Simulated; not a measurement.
# Au2Bi6Cs2, a composed functional: a self-consistent calculation at fixed positions

Program: an electronic-structure code (development build), plane waves with its own PAW datasets. The cell is a known structure type with other elements put in, at an estimated volume, with no exact symmetry. It was generated, and needn't be a real material.

## Input

Lengths are in Å, energies in eV and positions fractional. Keys for the starting density, mixing and convergence are left out.

```yaml
crystal:
  lattice:
    - [-0.07826072, 7.79642519, -0.06268942]
    - [7.81783114, -0.07826072, -0.02106034]
    - [3.8851559, 3.90483579, -5.68312551]
  atoms:
    - { symbol: Au, position: [0.986365, 0.98893, 0.015619] }
    - { symbol: Au, position: [0.500947, 0.512738, 0.995165] }
    - { symbol: Bi, position: [0.23519, 0.237126, 0.991431] }
    - { symbol: Bi, position: [0.231553, 0.765283, 0.009178] }
    - { symbol: Bi, position: [0.774837, 0.789754, 0.990535] }
    - { symbol: Bi, position: [0.769814, 0.226058, 0.006935] }
    - { symbol: Bi, position: [0.718421, 0.723173, 0.552664] }
    - { symbol: Bi, position: [0.297572, 0.283457, 0.428966] }
    - { symbol: Cs, position: [0.754469, 0.258502, 0.489366] }
    - { symbol: Cs, position: [0.260579, 0.747286, 0.508439] }
kpoints:
  mp_grid: { grid: [3, 3, 3], shift: [0.5, 0.0, 0.5] }
magnetization:
  spin_polarized: false
scf:
  occupations: { method: fermi_dirac, width: 0.1116 }
  lower_state_search: "off"
hamiltonian:
  pseudopotentials: { kind: paw }
  xc: { exchange: r2scan, correlation: pbesol }
basis:
  ecutwfc: 500
```

## Result

- Free energy: -112298.1771 eV per cell, -11229.8177 eV per atom (its zero depends on the PAW datasets)
- Energy extrapolated to zero smearing: -112298.0659 eV per cell
- Valence electrons: 146
- k-points at the start of the run: 14
- Spin: not polarised

Electrons near each atom are the smooth valence density's integral over a sphere (radii in Å: Au 1.40, Bi 1.40, Cs 1.40). The spheres may overlap, only waves up to 11 Å⁻¹ are summed, and the values aren't ionic charges.

| Atom | Electrons |
|---|---|
| Au 1 | 18.37 |
| Au 2 | 18.18 |
| Bi 3 | 12.84 |
| Bi 4 | 12.84 |
| Bi 5 | 12.95 |
| Bi 6 | 12.86 |
| Bi 7 | 12.88 |
| Bi 8 | 12.89 |
| Cs 9 | 6.72 |
| Cs 10 | 6.72 |

Long-wave Fourier components of the smooth valence density, as its integral over the cell times exp(-iG·r), in electrons:

| h k l | d, Å | Re | Im |
|---|---|---|---|
| 1 0 1 | 6.462 | 3.47 | -0.79 |
| 0 1 1 | 6.442 | 2.05 | -0.03 |
| 0 1 0 | 6.408 | 2.02 | 2.36 |
| 1 0 0 | 6.365 | -0.40 | 1.75 |
| 0 0 1 | 5.641 | 46.2 | -2.34 |
| 1 -1 0 | 5.576 | 44.9 | 3.14 |
| 1 1 1 | 5.465 | 45.1 | 1.12 |
| 1 -1 1 | 3.981 | 18.9 | 3.41 |
| 1 1 2 | 3.955 | 19.2 | -3.78 |
| 1 -1 -1 | 3.950 | 19.9 | 3.04 |
| 0 2 1 | 3.908 | 18.9 | 0.87 |
| 2 0 1 | 3.897 | 18.1 | 0.94 |
| 1 1 0 | 3.895 | 19.8 | 4.32 |
| 1 0 2 | 3.409 | 11.9 | -1.52 |

This state isn't known to be the ground state.
